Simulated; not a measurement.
# RbNbO3, PBE with spin-orbit coupling: a self-consistent calculation at fixed positions

Program: an electronic-structure code (development build), plane waves with its own PAW datasets. The cell is strained, with displaced atoms. It was generated, and needn't be a real material.

## Input

Lengths are in Å, energies in eV and positions fractional. Keys for the starting density, mixing and convergence are left out.

```yaml
crystal:
  lattice:
    - [-4.1002, 0.125336, 0.081238]
    - [0.031703, -2.996083, 2.975444]
    - [-0.151, 2.999785, 2.97912]
  atoms:
    - { symbol: Rb, position: [0.99364, 0.036268, 0.034962] }
    - { symbol: Nb, position: [0.504627, 0.510905, 0.514945], spin: 1, spin_axis: [-0.03569, 0.70909, 0.70421] }
    - { symbol: O, position: [0.994007, 0.53935, 0.545044] }
    - { symbol: O, position: [0.501588, 0.026955, 0.541198] }
    - { symbol: O, position: [0.532176, 0.496202, 0.098457] }
kpoints:
  mp_grid: { grid: [5, 4, 4], shift: [0.0, 0.0, 0.5] }
magnetization:
  noncollinear: true
  spin_orbit: true
scf:
  occupations: { method: fermi_dirac }
hamiltonian:
  pseudopotentials: { kind: paw_fr }
  xc: pbe
basis:
  ecutwfc: 420
```

## Result

- Free energy: -9527.8608 eV per cell, -1905.5722 eV per atom (its zero depends on the PAW datasets)
- Energy extrapolated to zero smearing: -9527.8608 eV per cell
- Valence electrons: 40
- k-points at the start of the run: 80
- Spin: spinor wavefunctions, with every site's spin moment under 0.01 μB

Electrons near each atom are the smooth valence density's integral over a sphere (radii in Å: Rb 1.40, Nb 1.40, O 0.95). The spheres may overlap, only waves up to 11 Å⁻¹ are summed, and the values aren't ionic charges.

| Atom | Electrons |
|---|---|
| Rb 1 | 7.54 |
| Nb 2 | 11.90 |
| O 3 | 5.69 |
| O 4 | 5.66 |
| O 5 | 5.77 |

Long-wave Fourier components of the smooth valence density, as the integral over the cell of the density times exp(-iG·r), in electrons:

| h k l | d, Å | Re | Im |
|---|---|---|---|
| 0 1 0 | 4.222 | -8.15 | -0.48 |
| 0 0 1 | 4.220 | -8.96 | -0.73 |
| 1 0 0 | 4.092 | -7.92 | 1.80 |
| 1 0 1 | 3.048 | 7.74 | 1.70 |
| 0 1 -1 | 2.994 | 7.18 | -2.86 |
| 0 1 1 | 2.975 | 6.30 | -0.65 |
| 1 -1 0 | 2.960 | 6.08 | -1.68 |
| 1 1 0 | 2.917 | 5.96 | -0.44 |
| 1 0 -1 | 2.838 | 6.10 | -0.73 |
| 1 -1 1 | 2.490 | 8.19 | -2.90 |
| 1 1 1 | 2.453 | 7.20 | -6.48 |
| 1 -1 -1 | 2.362 | 7.46 | 5.63 |
| 1 1 -1 | 2.349 | 8.51 | 2.28 |
| 0 2 0 | 2.111 | 15.2 | -4.00 |

This state isn't known to be the ground state.
